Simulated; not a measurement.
# Pb3, PBE: a self-consistent calculation at fixed positions

Program: an electronic-structure code (development build), plane waves with its own PAW datasets. The cell is a crystal's, with a point defect. It was generated, and needn't be a real material.

## Input

Lengths are in Å, energies in eV and positions fractional. Keys for the starting density, mixing and convergence are left out.

```yaml
crystal:
  lattice:
    - [4.725678, 0.001658, 0.005306]
    - [0.001658, 4.723602, -0.002883]
    - [0.005306, -0.002883, 4.715269]
  atoms:
    - { symbol: Pb, position: [0.922816, 0.484711, 0.508795] }
    - { symbol: Pb, position: [0.5274, 0.977353, 0.436138] }
    - { symbol: Pb, position: [0.441694, 0.529303, 0.003548] }
kpoints:
  mp_grid: { grid: [4, 4, 4], shift: [0.5, 0.0, 0.5] }
magnetization:
  spin_polarized: false
scf:
  occupations: { method: fermi_dirac }
  lower_state_search: "off"
hamiltonian:
  pseudopotentials: { kind: paw }
  xc: pbe
basis:
  ecutwfc: 420
```

## Result

- Free energy: -35718.4168 eV per cell, -11906.1389 eV per atom (its zero depends on the PAW datasets)
- Energy extrapolated to zero smearing: -35718.3717 eV per cell
- Valence electrons: 42
- k-points at the start of the run: 32
- Spin: not polarised

Electrons near each atom are the smooth valence density's integral over a sphere (radii in Å: Pb 1.40). The spheres may overlap, only waves up to 11 Å⁻¹ are summed, and the values aren't ionic charges.

| Atom | Electrons |
|---|---|
| Pb 1 | 12.01 |
| Pb 2 | 12.04 |
| Pb 3 | 12.00 |

Long-wave Fourier components of the smooth valence density, as its integral over the cell times exp(-iG·r), in electrons:

| h k l | d, Å | Re | Im |
|---|---|---|---|
| 1 0 0 | 4.726 | -10.9 | 2.93 |
| 0 1 0 | 4.724 | -10.4 | 2.39 |
| 0 0 1 | 4.715 | -9.68 | -3.76 |
| 1 1 0 | 3.342 | -7.04 | -2.80 |
| 1 0 1 | 3.342 | -7.22 | -4.35 |
| 1 -1 0 | 3.340 | -8.45 | 3.74 |
| 0 1 -1 | 3.339 | -7.97 | 4.68 |
| 0 1 1 | 3.335 | -6.87 | -2.24 |
| 1 0 -1 | 3.334 | -7.77 | -11.9 |
| 1 -1 1 | 2.728 | 18.8 | 6.16 |
| 1 1 1 | 2.728 | 18.6 | 6.86 |
| 1 1 -1 | 2.726 | 18.1 | 2.55 |
| 1 -1 -1 | 2.722 | 16.7 | 2.11 |
| 2 0 0 | 2.363 | 12.5 | 6.41 |

This state isn't known to be the ground state.
